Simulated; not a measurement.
# Ba2Ga2H2Sn2, a composed functional: a self-consistent calculation at fixed positions

Program: an electronic-structure code (development build), plane waves with its own PAW datasets. The cell is strained, with displaced atoms. It was generated, and needn't be a real material.

## Input

Lengths are in Å, energies in eV and positions fractional. Keys for the starting density, mixing and convergence are left out.

```yaml
crystal:
  lattice:
    - [4.441912, -0.002605, -5.163564]
    - [-2.221634, 3.853884, 0.001357]
    - [4.44378, 0.002116, 5.165171]
  atoms:
    - { symbol: Ba, position: [0.002067, 0.020015, 0.018185] }
    - { symbol: Ba, position: [0.517257, 0.002665, 0.496755] }
    - { symbol: Ga, position: [0.091571, 0.350203, 0.615876] }
    - { symbol: Ga, position: [0.54981, 0.330412, 0.103338] }
    - { symbol: H, position: [0.402442, 0.302949, 0.239752] }
    - { symbol: H, position: [0.878261, 0.324135, 0.794476] }
    - { symbol: Sn, position: [0.397271, 0.646635, 0.880381] }
    - { symbol: Sn, position: [0.937382, 0.655476, 0.376074] }
kpoints:
  mp_grid: { grid: [3, 5, 3], shift: [0.5, 0.0, 0.5] }
magnetization:
  spin_polarized: false
scf:
  occupations: { method: gaussian, width: 0.2805 }
  lower_state_search: "off"
hamiltonian:
  pseudopotentials: { kind: paw }
  xc: { exchange: { b88: 0.31, slater: 0.69 }, correlation: pbe }
basis:
  ecutwfc: 420
```

## Result

- Free energy: -30827.0210 eV per cell, -3853.3776 eV per atom (its zero depends on the PAW datasets)
- Energy extrapolated to zero smearing: -30827.0121 eV per cell
- Valence electrons: 76
- k-points at the start of the run: 23
- Spin: not polarised

Electrons near each atom are the smooth valence density's integral over a sphere (radii in Å: Ba 1.40, Ga 1.40, H 0.66, Sn 1.40). The spheres may overlap, only waves up to 11 Å⁻¹ are summed, and the values aren't ionic charges.

| Atom | Electrons |
|---|---|
| Ba 1 | 7.40 |
| Ba 2 | 7.37 |
| Ga 3 | 12.31 |
| Ga 4 | 12.37 |
| H 5 | 0.72 |
| H 6 | 0.58 |
| Sn 7 | 12.59 |
| Sn 8 | 12.39 |

Long-wave Fourier components of the smooth valence density, as its integral over the cell times exp(-iG·r), in electrons:

| h k l | d, Å | Re | Im |
|---|---|---|---|
| 0 0 1 | 6.175 | 1.12 | -0.53 |
| 1 0 0 | 6.170 | 0.20 | -4.57 |
| 1 0 -1 | 5.164 | -29.2 | -1.30 |
| 1 -1 0 | 4.087 | -0.72 | 1.27 |
| 0 1 -1 | 4.085 | -0.45 | 0.15 |
| 0 1 0 | 3.854 | -13.2 | -3.34 |
| 1 -1 1 | 3.849 | -14.0 | -3.34 |
| 1 0 1 | 3.849 | -5.16 | -0.33 |
| 1 0 -2 | 3.144 | -0.99 | -0.96 |
| 2 0 -1 | 3.142 | -0.21 | 9.98 |
| 1 -1 -1 | 3.090 | 33.6 | -0.30 |
| 0 0 2 | 3.087 | 9.89 | -1.68 |
| 1 1 -1 | 3.087 | 17.6 | 0.77 |
| 2 -1 0 | 3.087 | 17.9 | 1.57 |

This state isn't known to be the ground state.
